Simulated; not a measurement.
# Nb, PBE: a self-consistent calculation at fixed positions

Program: an electronic-structure code (development build), plane waves with its own PAW datasets. The cell is a known structure type with other elements put in, at an estimated volume. It was generated, and needn't be a real material.

## Input

Lengths are in Å, energies in eV and positions fractional. Keys for the starting density, mixing and convergence are left out.

```yaml
crystal:
  lattice:
    - [0.0, 2.106387, 2.106387]
    - [2.106387, 0.0, 2.106387]
    - [2.106387, 2.106387, 0.0]
  atoms:
    - { symbol: Nb, position: [0.0, 0.0, 0.0] }
kpoints:
  mp_grid: { grid: [7, 7, 7], shift: [0.0, 0.0, 0.0] }
magnetization:
  spin_polarized: false
scf:
  occupations: { method: fermi_dirac }
  lower_state_search: "off"
hamiltonian:
  pseudopotentials: { kind: paw }
  xc: pbe
basis:
  ecutwfc: 420
```

## Result

- Free energy: -4552.0049 eV per cell, -4552.0049 eV per atom (its zero depends on the PAW datasets)
- Energy extrapolated to zero smearing: -4551.9871 eV per cell
- Valence electrons: 13
- k-points at the start of the run: 20
- Spin: not polarised

Electrons near each atom are the smooth valence density's integral over a sphere (radii in Å: Nb 1.40). The spheres may overlap, only waves up to 11 Å⁻¹ are summed, and the values aren't ionic charges.

| Atom | Electrons |
|---|---|
| Nb 1 | 11.41 |

Long-wave Fourier components of the smooth valence density, as its integral over the cell times exp(-iG·r), in electrons:

| h k l | d, Å | Re | Im |
|---|---|---|---|
| 0 0 1 | 2.432 | 5.14 | 0.00 |
| 0 1 0 | 2.432 | 5.14 | 0.00 |
| 1 0 0 | 2.432 | 5.14 | 0.00 |
| 1 1 1 | 2.432 | 5.14 | 0.00 |
| 0 1 1 | 2.106 | 4.06 | 0.00 |
| 1 0 1 | 2.106 | 4.06 | 0.00 |
| 1 1 0 | 2.106 | 4.06 | 0.00 |
| 0 1 -1 | 1.489 | 1.82 | 0.00 |
| 1 0 -1 | 1.489 | 1.82 | 0.00 |
| 1 1 2 | 1.489 | 1.82 | 0.00 |
| 1 2 1 | 1.489 | 1.82 | 0.00 |
| 1 -1 0 | 1.489 | 1.82 | 0.00 |
| 2 1 1 | 1.489 | 1.82 | 0.00 |
| 0 1 2 | 1.270 | 0.86 | 0.00 |

This state isn't known to be the ground state.
